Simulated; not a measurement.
# Sc5RhTe2, PBE: a self-consistent calculation at fixed positions

Program: an electronic-structure code (development build), plane waves with its own PAW datasets. The cell is a crystal's, with a point defect. It was generated, and needn't be a real material.

## Input

Lengths are in Å, energies in eV and positions fractional. Keys for the starting density, mixing and convergence are left out.

```yaml
crystal:
  lattice:
    - [3.971283, 6.734765, -0.059667]
    - [-3.749756, 6.606867, -0.042839]
    - [-0.008368, -0.029429, 3.879416]
  atoms:
    - { symbol: Sc, position: [0.235976, 0.780846, 0.989463] }
    - { symbol: Sc, position: [0.748136, 0.008295, 0.975086] }
    - { symbol: Sc, position: [0.00967, 0.227595, 0.993806] }
    - { symbol: Sc, position: [0.37793, 0.027962, 0.490926] }
    - { symbol: Sc, position: [0.022991, 0.596455, 0.492803] }
    - { symbol: Rh, position: [0.997885, 0.005574, 0.483809] }
    - { symbol: Te, position: [0.309355, 0.334612, 0.009453] }
    - { symbol: Te, position: [0.679314, 0.678147, 0.992715] }
kpoints:
  mp_grid: { grid: [3, 3, 5], shift: [0.5, 0.5, 0.0] }
magnetization:
  spin_polarized: false
scf:
  occupations: { method: fermi_dirac }
  lower_state_search: "off"
hamiltonian:
  pseudopotentials: { kind: paw }
  xc: pbe
basis:
  ecutwfc: 420
```

## Result

- Free energy: -31047.3864 eV per cell, -3880.9233 eV per atom (its zero depends on the PAW datasets)
- Energy extrapolated to zero smearing: -31047.2506 eV per cell
- Valence electrons: 104
- k-points at the start of the run: 23
- Spin: not polarised

Electrons near each atom are the smooth valence density's integral over a sphere (radii in Å: Sc 1.40, Rh 1.40, Te 1.40). The spheres may overlap, only waves up to 11 Å⁻¹ are summed, and the values aren't ionic charges.

| Atom | Electrons |
|---|---|
| Sc 1 | 9.60 |
| Sc 2 | 9.53 |
| Sc 3 | 9.70 |
| Sc 4 | 9.55 |
| Sc 5 | 9.51 |
| Rh 6 | 16.39 |
| Te 7 | 14.33 |
| Te 8 | 14.21 |

Long-wave Fourier components of the smooth valence density, as its integral over the cell times exp(-iG·r), in electrons:

| h k l | d, Å | Re | Im |
|---|---|---|---|
| 1 0 0 | 6.778 | 17.2 | -8.82 |
| 1 1 0 | 6.668 | -6.35 | -0.11 |
| 0 1 0 | 6.586 | 16.5 | 3.17 |
| 2 1 0 | 3.908 | 24.0 | -0.99 |
| 0 0 1 | 3.879 | 17.3 | -0.28 |
| 1 -1 0 | 3.859 | 18.1 | 5.47 |
| 1 2 0 | 3.798 | 24.9 | 0.89 |
| 2 0 0 | 3.389 | -2.44 | 1.78 |
| 1 0 -1 | 3.383 | -12.4 | 5.66 |
| 1 1 -1 | 3.375 | -6.25 | -1.35 |
| 1 0 1 | 3.351 | -16.0 | 3.84 |
| 0 1 -1 | 3.348 | -12.2 | -2.17 |
| 0 1 1 | 3.336 | -14.2 | -2.20 |
| 2 2 0 | 3.334 | 3.00 | -2.93 |

This state isn't known to be the ground state.
